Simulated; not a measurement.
# Zn2I4, a composed functional: a self-consistent calculation at fixed positions

Program: an electronic-structure code (development build), plane waves with its own PAW datasets. The cell is strained, with displaced atoms. It was generated, and needn't be a real material.

## Input

Lengths are in Å, energies in eV and positions fractional. Keys for the starting density, mixing and convergence are left out.

```yaml
crystal:
  lattice:
    - [6.465631, 3.741854, -0.011796]
    - [-2.155601, 3.742532, -0.002318]
    - [2.147219, 1.238158, 7.260684]
  atoms:
    - { symbol: Zn, position: [0.01427, 0.996369, 0.002451] }
    - { symbol: Zn, position: [0.505369, 0.54414, 0.956114] }
    - { symbol: I, position: [0.236145, 0.590814, 0.780379] }
    - { symbol: I, position: [0.728518, 0.927449, 0.723664] }
    - { symbol: I, position: [0.240162, 0.993444, 0.273689] }
    - { symbol: I, position: [0.711106, 0.455146, 0.286404] }
kpoints:
  mp_grid: { grid: [3, 4, 3], shift: [0.0, 0.5, 0.5] }
magnetization:
  spin_polarized: false
scf:
  occupations: { method: fermi_dirac, width: 0.0929 }
  lower_state_search: "off"
hamiltonian:
  pseudopotentials: { kind: paw }
  xc: { exchange: { slater: 0.8, pbe: 0.2 }, correlation: pbe }
basis:
  ecutwfc: 420
```

## Result

- Free energy: -35822.8405 eV per cell, -5970.4734 eV per atom (its zero depends on the PAW datasets)
- Energy extrapolated to zero smearing: -35822.8393 eV per cell
- Valence electrons: 92
- k-points at the start of the run: 18
- Spin: not polarised

Electrons near each atom are the smooth valence density's integral over a sphere (radii in Å: Zn 1.40, I 1.40). The spheres may overlap, only waves up to 11 Å⁻¹ are summed, and the values aren't ionic charges.

| Atom | Electrons |
|---|---|
| Zn 1 | 10.75 |
| Zn 2 | 10.83 |
| I 3 | 15.02 |
| I 4 | 15.00 |
| I 5 | 14.96 |
| I 6 | 14.93 |

Long-wave Fourier components of the smooth valence density, as the integral over the cell of the density times exp(-iG·r), in electrons:

| h k l | d, Å | Re | Im |
|---|---|---|---|
| 0 0 1 | 7.265 | 16.3 | 2.69 |
| 1 0 0 | 7.074 | -3.52 | -1.07 |
| 1 0 1 | 6.152 | 0.81 | -8.08 |
| 1 0 -1 | 4.409 | 2.11 | -4.89 |
| 0 1 0 | 4.319 | 1.61 | 12.5 |
| 1 0 2 | 3.760 | 10.2 | -5.07 |
| 0 1 -1 | 3.714 | 12.7 | 6.15 |
| 0 1 1 | 3.711 | -16.9 | 1.27 |
| 1 1 0 | 3.690 | 23.8 | -5.15 |
| 1 -1 0 | 3.682 | 14.2 | -1.89 |
| 2 0 1 | 3.679 | 19.9 | 0.85 |
| 0 0 2 | 3.632 | -26.6 | 13.7 |
| 2 0 0 | 3.537 | -25.9 | -14.1 |
| 1 1 1 | 3.537 | -21.6 | -4.65 |

This state isn't known to be the ground state.
